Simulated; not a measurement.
# Se4Na4K4, a composed functional: a self-consistent calculation at fixed positions

Program: an electronic-structure code (development build), plane waves with its own PAW datasets. The cell is a known structure type with other elements put in, at an estimated volume, with no exact symmetry. It was generated, and needn't be a real material.

## Input

Lengths are in Å, energies in eV and positions fractional. Keys for the starting density, mixing and convergence are left out.

```yaml
crystal:
  lattice:
    - [7.94789808, 9.662e-05, 0.0001258]
    - [5.737e-05, 4.74724253, -0.00010869]
    - [0.00013587, -0.00019524, 8.52690405]
  atoms:
    - { symbol: Se, position: [0.219415, 0.283444, 0.436019] }
    - { symbol: Se, position: [0.284722, 0.724702, 0.884581] }
    - { symbol: Se, position: [0.722947, 0.211532, 0.094649] }
    - { symbol: Se, position: [0.805651, 0.768387, 0.619139] }
    - { symbol: Na, position: [0.361023, 0.231011, 0.094398] }
    - { symbol: Na, position: [0.171105, 0.843029, 0.592781] }
    - { symbol: Na, position: [0.842236, 0.268938, 0.451367] }
    - { symbol: Na, position: [0.664268, 0.703628, 0.921175] }
    - { symbol: K, position: [0.500653, 0.234658, 0.716981] }
    - { symbol: K, position: [0.999907, 0.751786, 0.190024] }
    - { symbol: K, position: [0.973045, 0.215526, 0.824843] }
    - { symbol: K, position: [0.526317, 0.757657, 0.313263] }
kpoints:
  mp_grid: { grid: [3, 4, 2], shift: [0.0, 0.0, 0.5] }
magnetization:
  spin_polarized: false
scf:
  occupations: { method: fermi_dirac }
  lower_state_search: "off"
hamiltonian:
  pseudopotentials: { kind: paw }
  xc: { exchange: r2scan, correlation: pbe }
basis:
  ecutwfc: 500
```

## Result

- Free energy: -34050.7419 eV per cell, -2837.5618 eV per atom (its zero depends on the PAW datasets)
- Energy extrapolated to zero smearing: -34050.7419 eV per cell
- Valence electrons: 136
- k-points at the start of the run: 12
- Spin: not polarised

Electrons near each atom are the smooth valence density's integral over a sphere (radii in Å: Se 1.40, Na 1.40, K 1.40). The spheres may overlap, only waves up to 11 Å⁻¹ are summed, and the values aren't ionic charges.

| Atom | Electrons |
|---|---|
| Se 1 | 15.08 |
| Se 2 | 15.07 |
| Se 3 | 15.12 |
| Se 4 | 15.13 |
| Na 5 | 8.26 |
| Na 6 | 8.44 |
| Na 7 | 8.30 |
| Na 8 | 8.33 |
| K 9 | 7.88 |
| K 10 | 7.83 |
| K 11 | 7.88 |
| K 12 | 7.84 |

Long-wave Fourier components of the smooth valence density, as the integral over the cell of the density times exp(-iG·r), in electrons:

| h k l | d, Å | Re | Im |
|---|---|---|---|
| 0 0 1 | 8.527 | -0.03 | 7.66 |
| 1 0 0 | 7.948 | 1.16 | 2.53 |
| 1 0 1 | 5.814 | -13.9 | 7.35 |
| 1 0 -1 | 5.814 | -17.3 | 2.53 |
| 0 1 0 | 4.747 | 4.39 | -0.87 |
| 0 0 2 | 4.263 | 13.8 | -3.27 |
| 0 1 -1 | 4.148 | 18.5 | 0.33 |
| 0 1 1 | 4.148 | -20.2 | 3.21 |
| 1 1 0 | 4.076 | 2.63 | 4.30 |
| 1 -1 0 | 4.075 | 2.15 | 1.03 |
| 2 0 0 | 3.974 | -33.3 | 5.94 |
| 1 0 2 | 3.757 | 26.7 | -6.20 |
| 1 0 -2 | 3.757 | -19.8 | 1.98 |
| 1 1 -1 | 3.677 | 16.9 | -1.50 |

This state isn't known to be the ground state.
